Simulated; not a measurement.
# Se4V2Al, a composed functional: a self-consistent calculation at fixed positions

Program: an electronic-structure code (development build), plane waves with its own PAW datasets. The cell is a crystal's, with a point defect. It was generated, and needn't be a real material.

## Input

Lengths are in Å, energies in eV and positions fractional. Keys for the starting density, mixing and convergence are left out.

```yaml
crystal:
  lattice:
    - [-0.087122, 5.388831, 0.038083]
    - [5.632641, -0.087122, 0.024144]
    - [2.749286, 2.613829, -5.662216]
  atoms:
    - { symbol: Se, position: [0.33946, 0.404959, 0.774891] }
    - { symbol: Se, position: [0.634474, 0.106083, 0.24284] }
    - { symbol: Se, position: [0.931162, 0.831655, 0.746457] }
    - { symbol: Se, position: [0.140942, 0.628668, 0.221963] }
    - { symbol: V, position: [0.04745, 0.990346, 0.996119] }
    - { symbol: V, position: [0.721157, 0.254481, 0.533313] }
    - { symbol: Al, position: [0.494825, 0.474978, 0.002694] }
kpoints:
  mp_grid: { grid: [4, 4, 3], shift: [0.0, 0.5, 0.0] }
magnetization:
  spin_polarized: false
scf:
  occupations: { method: gaussian, width: 0.2193 }
  lower_state_search: "off"
hamiltonian:
  pseudopotentials: { kind: paw }
  xc:
    exchange: { pbe: { weight: 1.0, kappa: 1.101, mu: 0.1675 } }
    correlation: { pbe: { weight: 1.0, beta: 0.0361 } }
total_charge: -1
basis:
  ecutwfc: 420
```

## Result

- Free energy: -28151.2099 eV per cell, -4021.6014 eV per atom (its zero depends on the PAW datasets)
- Energy extrapolated to zero smearing: -28151.0378 eV per cell
- Valence electrons: 94
- k-points at the start of the run: 24
- Spin: not polarised

Electrons near each atom are the smooth valence density's integral over a sphere (radii in Å: Se 1.40, V 1.40, Al 1.40). The spheres may overlap, only waves up to 11 Å⁻¹ are summed, and the values aren't ionic charges.

| Atom | Electrons |
|---|---|
| Se 1 | 15.39 |
| Se 2 | 15.14 |
| Se 3 | 15.08 |
| Se 4 | 15.33 |
| V 5 | 12.45 |
| V 6 | 11.92 |
| Al 7 | 2.51 |

Long-wave Fourier components of the smooth valence density, as its integral over the cell times exp(-iG·r), in electrons:

| h k l | d, Å | Re | Im |
|---|---|---|---|
| 0 0 1 | 5.693 | 7.13 | 2.64 |
| 0 1 0 | 5.065 | 5.68 | -4.67 |
| 0 1 1 | 5.029 | 5.57 | 5.14 |
| 1 0 0 | 4.895 | 11.5 | 1.13 |
| 1 0 1 | 4.843 | 13.7 | -11.1 |
| 1 -1 0 | 3.955 | -2.60 | -4.77 |
| 1 1 1 | 3.832 | 0.80 | 2.87 |
| 1 -1 -1 | 3.254 | 10.7 | -41.0 |
| 1 -1 1 | 3.242 | 21.7 | 40.4 |
| 1 1 0 | 3.202 | 18.9 | 44.7 |
| 0 1 -1 | 3.160 | 6.43 | 13.4 |
| 1 1 2 | 3.156 | 18.1 | -48.0 |
| 0 1 2 | 3.134 | 10.7 | -12.5 |
| 1 0 -1 | 3.123 | 6.10 | -18.0 |

This state isn't known to be the ground state.
